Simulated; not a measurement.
# Tb2Hg2, PBE: a self-consistent calculation at fixed positions

Program: an electronic-structure code (development build), plane waves with its own PAW datasets. The cell matches entry 1523866 of the Crystallography Open Database, at 0.975 times its volume per atom.

## Input

Lengths are in Å, energies in eV and positions fractional. Keys for the starting density, mixing and convergence are left out.

```yaml
crystal:
  lattice:
    - [3.65893382, 0.0, 0.0]
    - [0.0, 3.65893382, 0.0]
    - [0.0, 0.0, 7.31786764]
  atoms:
    - { symbol: Tb, position: [0.5, 0.5, 0.25], spin: 6.0 }
    - { symbol: Tb, position: [0.5, 0.5, 0.75], spin: 6.0 }
    - { symbol: Hg, position: [0.0, 0.0, 0.0] }
    - { symbol: Hg, position: [0.0, 0.0, 0.5] }
kpoints:
  mp_grid: { grid: [5, 5, 3], shift: [0.5, 0.5, 0.5] }
magnetization:
  spin_polarized: true
scf:
  occupations: { method: fermi_dirac }
hamiltonian:
  pseudopotentials: { kind: paw }
  xc: pbe
basis:
  ecutwfc: 420
```

## Result

- Free energy: -47516.4191 eV per cell, -11879.1048 eV per atom (its zero depends on the PAW datasets)
- Energy extrapolated to zero smearing: -47516.1742 eV per cell
- Valence electrons: 78
- k-points at the start of the run: 38 (the crystal's symmetry wasn't imposed)
- Spin: collinear
- Total spin moment of the cell: about 11.8 μB

Electrons near each atom are the smooth valence density's integral over a sphere (radii in Å: Tb 1.40, Hg 1.40). The spheres may overlap, only waves up to 11 Å⁻¹ are summed, and the values aren't ionic charges. The spin moments are the program's own, from other spheres that don't overlap.

| Atom | Electrons | Spin moment, μB |
|---|---|---|
| Tb 1 | 16.77 | 5.78 |
| Tb 2 | 16.77 | 5.78 |
| Hg 3 | 18.73 | 0.00 |
| Hg 4 | 18.73 | 0.00 |

Long-wave Fourier components of the smooth valence density, as its integral over the cell times exp(-iG·r), in electrons:

| h k l | d, Å | Re | Im |
|---|---|---|---|
| 0 0 2 | 3.659 | 2.51 | 0.00 |
| 0 1 0 | 3.659 | 2.50 | 0.00 |
| 1 0 0 | 3.659 | 2.50 | 0.00 |
| 0 1 2 | 2.587 | 42.0 | 0.00 |
| 0 1 -2 | 2.587 | 42.0 | 0.00 |
| 1 0 2 | 2.587 | 42.0 | 0.00 |
| 1 0 -2 | 2.587 | 42.0 | 0.00 |
| 1 1 0 | 2.587 | 42.0 | 0.00 |
| 1 -1 0 | 2.587 | 42.0 | 0.00 |
| 1 1 2 | 2.112 | 0.05 | 0.00 |
| 1 1 -2 | 2.112 | 0.05 | 0.00 |
| 1 -1 2 | 2.112 | 0.06 | 0.00 |
| 1 -1 -2 | 2.112 | 0.06 | 0.00 |
| 0 0 4 | 1.829 | 26.7 | 0.00 |

This state isn't known to be the ground state. An open f shell has many self-consistent states, and a run often ends in a higher one.
